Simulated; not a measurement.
# La3Sn7Co2, r2SCAN: a self-consistent calculation at fixed positions

Program: an electronic-structure code (development build), plane waves with its own PAW datasets. The cell is disordered. It was generated, and needn't be a real material.

## Input

Lengths are in Å, energies in eV and positions fractional. Keys for the starting density, mixing and convergence are left out.

```yaml
crystal:
  lattice:
    - [9.256336, 0.873537, 0.315606]
    - [1.42929, 7.447576, -0.419165]
    - [1.083086, -0.197816, 4.679912]
  atoms:
    - { symbol: La, position: [0.023084, 0.942731, 0.176598] }
    - { symbol: La, position: [0.397778, 0.041307, 0.778952] }
    - { symbol: Sn, position: [0.249528, 0.758221, 0.540544] }
    - { symbol: Sn, position: [0.574613, 0.681474, 0.994041] }
    - { symbol: La, position: [0.790408, 0.261788, 0.826256] }
    - { symbol: Sn, position: [0.586748, 0.50551, 0.471087] }
    - { symbol: Sn, position: [0.819211, 0.664381, 0.23035] }
    - { symbol: Sn, position: [0.066719, 0.342951, 0.040246] }
    - { symbol: Sn, position: [0.321053, 0.477381, 0.867082] }
    - { symbol: Sn, position: [0.061991, 0.528244, 0.557372] }
    - { symbol: Co, position: [0.480735, 0.251258, 0.255812] }
    - { symbol: Co, position: [0.821551, 0.841454, 0.748434] }
kpoints:
  mp_grid: { grid: [2, 3, 4], shift: [0.5, 0.5, 0.5] }
magnetization:
  spin_polarized: false
scf:
  occupations: { method: methfessel_paxton, width: 0.01 }
  lower_state_search: "off"
hamiltonian:
  pseudopotentials: { kind: paw }
  xc: r2scan
basis:
  ecutwfc: 500
```

## Result

- Free energy: -71323.2040 eV per cell, -5943.6003 eV per atom (its zero depends on the PAW datasets)
- Energy extrapolated to zero smearing: -71323.2040 eV per cell
- Valence electrons: 165
- k-points at the start of the run: 12
- Spin: not polarised

Electrons near each atom are the smooth valence density's integral over a sphere (radii in Å: La 1.40, Sn 1.40, Co 1.39). The spheres may overlap, only waves up to 11 Å⁻¹ are summed, and the values aren't ionic charges.

| Atom | Electrons |
|---|---|
| La 1 | 8.26 |
| La 2 | 8.23 |
| Sn 3 | 12.42 |
| Sn 4 | 12.46 |
| La 5 | 8.26 |
| Sn 6 | 12.55 |
| Sn 7 | 12.43 |
| Sn 8 | 12.56 |
| Sn 9 | 12.40 |
| Sn 10 | 12.40 |
| Co 11 | 16.29 |
| Co 12 | 16.41 |

Long-wave Fourier components of the smooth valence density, as its integral over the cell times exp(-iG·r), in electrons:

| h k l | d, Å | Re | Im |
|---|---|---|---|
| 1 0 0 | 8.583 | -3.90 | 4.43 |
| 0 1 0 | 7.234 | -30.1 | 14.4 |
| 1 1 0 | 6.594 | -8.69 | 16.2 |
| 1 -1 0 | 4.858 | 18.8 | -6.71 |
| 1 0 1 | 4.636 | 3.26 | 11.7 |
| 0 0 1 | 4.611 | 5.49 | 6.23 |
| 2 1 0 | 4.302 | -10.1 | -6.25 |
| 2 0 0 | 4.291 | 9.11 | 5.48 |
| 0 1 -1 | 4.142 | 18.6 | -18.3 |
| 1 1 1 | 3.959 | -18.4 | -8.55 |
| 1 -1 1 | 3.850 | -8.75 | 13.7 |
| 1 2 0 | 3.763 | 10.3 | 4.19 |
| 2 0 1 | 3.697 | -9.51 | -22.7 |
| 0 1 1 | 3.676 | -9.34 | -6.11 |

This state isn't known to be the ground state.
